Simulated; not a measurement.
# NiCo2S4, LDA: a self-consistent calculation at fixed positions

Program: an electronic-structure code (development build), plane waves with its own PAW datasets. The cell is a known structure type with other elements put in, at an estimated volume. It was generated, and needn't be a real material.

## Input

Lengths are in Å, energies in eV and positions fractional. Keys for the starting density, mixing and convergence are left out.

```yaml
crystal:
  lattice:
    - [0.0, 3.34291114, 0.0]
    - [5.79003511, 0.0, 0.0]
    - [-2.8848732, 1.67145557, -5.81045013]
  atoms:
    - { symbol: Ni, position: [0.0, 0.0, 0.0], spin: 2, spin_axis: [0.38579, -0.15278, 0.90985] }
    - { symbol: Co, position: [0.25, 0.75, 0.5], spin: 3, spin_axis: [-0.35437, -0.86884, 0.34574] }
    - { symbol: Co, position: [0.75, 0.25, 0.5], spin: 3, spin_axis: [0.82076, 0.28653, 0.49422] }
    - { symbol: S, position: [0.375, 0.95833, 0.25] }
    - { symbol: S, position: [0.625, 0.04167, 0.75] }
    - { symbol: S, position: [0.875, 0.45833, 0.25] }
    - { symbol: S, position: [0.125, 0.54167, 0.75] }
kpoints:
  mp_grid: { grid: [6, 4, 3], shift: [0.5, 0.0, 0.5] }
magnetization:
  noncollinear: true
  spin_orbit: false
scf:
  occupations: { method: fermi_dirac }
hamiltonian:
  pseudopotentials: { kind: paw }
  xc: lda
basis:
  ecutwfc: 420
```

## Result

- Free energy: -19378.2740 eV per cell, -2768.3249 eV per atom (its zero depends on the PAW datasets)
- Energy extrapolated to zero smearing: -19378.1539 eV per cell
- Valence electrons: 76
- k-points at the start of the run: 72
- Spin: spinor wavefunctions, with every site's spin moment under 0.01 μB

Electrons near each atom are the smooth valence density's integral over a sphere (radii in Å: Ni 1.38, Co 1.39, S 1.32). The spheres may overlap, only waves up to 11 Å⁻¹ are summed, and the values aren't ionic charges.

| Atom | Electrons |
|---|---|
| Ni 1 | 17.62 |
| Co 2 | 16.66 |
| Co 3 | 16.66 |
| S 4 | 5.30 |
| S 5 | 5.30 |
| S 6 | 5.19 |
| S 7 | 5.19 |

Long-wave Fourier components of the smooth valence density, as the integral over the cell of the density times exp(-iG·r), in electrons:

| h k l | d, Å | Re | Im |
|---|---|---|---|
| 0 0 1 | 5.811 | -14.5 | 0.00 |
| 0 1 0 | 5.186 | 16.1 | 0.00 |
| 0 1 -1 | 5.179 | 16.1 | 0.00 |
| 0 1 1 | 3.222 | 14.0 | 0.00 |
| 0 1 -2 | 3.217 | 13.9 | 0.00 |
| 1 0 0 | 3.213 | 13.9 | 0.00 |
| 1 0 1 | 3.213 | 13.9 | 0.00 |
| 0 0 2 | 2.905 | 28.5 | 0.00 |
| 1 1 0 | 2.895 | 33.2 | 0.00 |
| 1 -1 1 | 2.895 | 33.2 | 0.00 |
| 0 2 -1 | 2.895 | 33.2 | 0.00 |
| 0 2 0 | 2.593 | -3.98 | 0.00 |
| 1 1 1 | 2.592 | -17.1 | 0.00 |
| 1 -1 0 | 2.592 | -17.1 | 0.00 |

This state isn't known to be the ground state.
